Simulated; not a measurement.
# Br6Ge2, PBEsol: a self-consistent calculation at fixed positions

Program: an electronic-structure code (development build), plane waves with its own PAW datasets. The cell is a known structure type with other elements put in, at an estimated volume, with no exact symmetry. It was generated, and needn't be a real material.

## Input

Lengths are in Å, energies in eV and positions fractional. Keys for the starting density, mixing and convergence are left out.

```yaml
crystal:
  lattice:
    - [-0.01884797, 7.36063508, 0.06821958]
    - [6.41372527, -3.69674332, -0.00779715]
    - [-2.02972217, 3.62845153, -6.10035875]
  atoms:
    - { symbol: Br, position: [0.742759, 0.991807, 0.990875] }
    - { symbol: Br, position: [0.262866, 0.003307, 0.002596] }
    - { symbol: Br, position: [0.300841, 0.166907, 0.555853] }
    - { symbol: Br, position: [0.685293, 0.824528, 0.450112] }
    - { symbol: Br, position: [0.179812, 0.556718, 0.20281] }
    - { symbol: Br, position: [0.813772, 0.441818, 0.807762] }
    - { symbol: Ge, position: [0.342587, 0.910633, 0.225721] }
    - { symbol: Ge, position: [0.663661, 0.085624, 0.766246] }
kpoints:
  mp_grid: { grid: [3, 3, 3], shift: [0.0, 0.5, 0.0] }
magnetization:
  spin_polarized: false
scf:
  occupations: { method: fermi_dirac, width: 0.1405 }
  lower_state_search: "off"
hamiltonian:
  pseudopotentials: { kind: paw }
  xc: pbesol
basis:
  ecutwfc: 420
```

## Result

- Free energy: -24927.8357 eV per cell, -3115.9795 eV per atom (its zero depends on the PAW datasets)
- Energy extrapolated to zero smearing: -24927.6797 eV per cell
- Valence electrons: 70
- k-points at the start of the run: 14
- Spin: not polarised

Electrons near each atom are the smooth valence density's integral over a sphere (radii in Å: Br 1.40, Ge 1.40). The spheres may overlap, only waves up to 11 Å⁻¹ are summed, and the values aren't ionic charges.

| Atom | Electrons |
|---|---|
| Br 1 | 6.10 |
| Br 2 | 6.10 |
| Br 3 | 6.10 |
| Br 4 | 6.15 |
| Br 5 | 6.12 |
| Br 6 | 6.12 |
| Ge 7 | 13.19 |
| Ge 8 | 13.24 |

Long-wave Fourier components of the smooth valence density, as its integral over the cell times exp(-iG·r), in electrons:

| h k l | d, Å | Re | Im |
|---|---|---|---|
| 0 0 1 | 6.125 | 7.34 | 0.39 |
| 0 1 0 | 6.074 | 27.0 | 0.51 |
| 1 0 0 | 6.033 | -13.3 | 0.16 |
| 1 -1 1 | 5.996 | -13.6 | 0.05 |
| 1 -1 0 | 5.307 | -22.3 | 0.67 |
| 0 1 -1 | 5.218 | -13.6 | -0.53 |
| 1 0 1 | 5.212 | -23.7 | 0.15 |
| 0 1 1 | 3.759 | 20.1 | 0.75 |
| 1 0 -1 | 3.741 | 24.2 | -0.28 |
| 1 -2 1 | 3.700 | -9.41 | 0.25 |
| 1 -1 2 | 3.690 | 23.2 | -0.11 |
| 1 1 0 | 3.685 | -9.07 | -0.53 |
| 2 -1 1 | 3.680 | 28.8 | 0.02 |
| 1 -1 -1 | 3.219 | -4.85 | -0.83 |

This state isn't known to be the ground state.
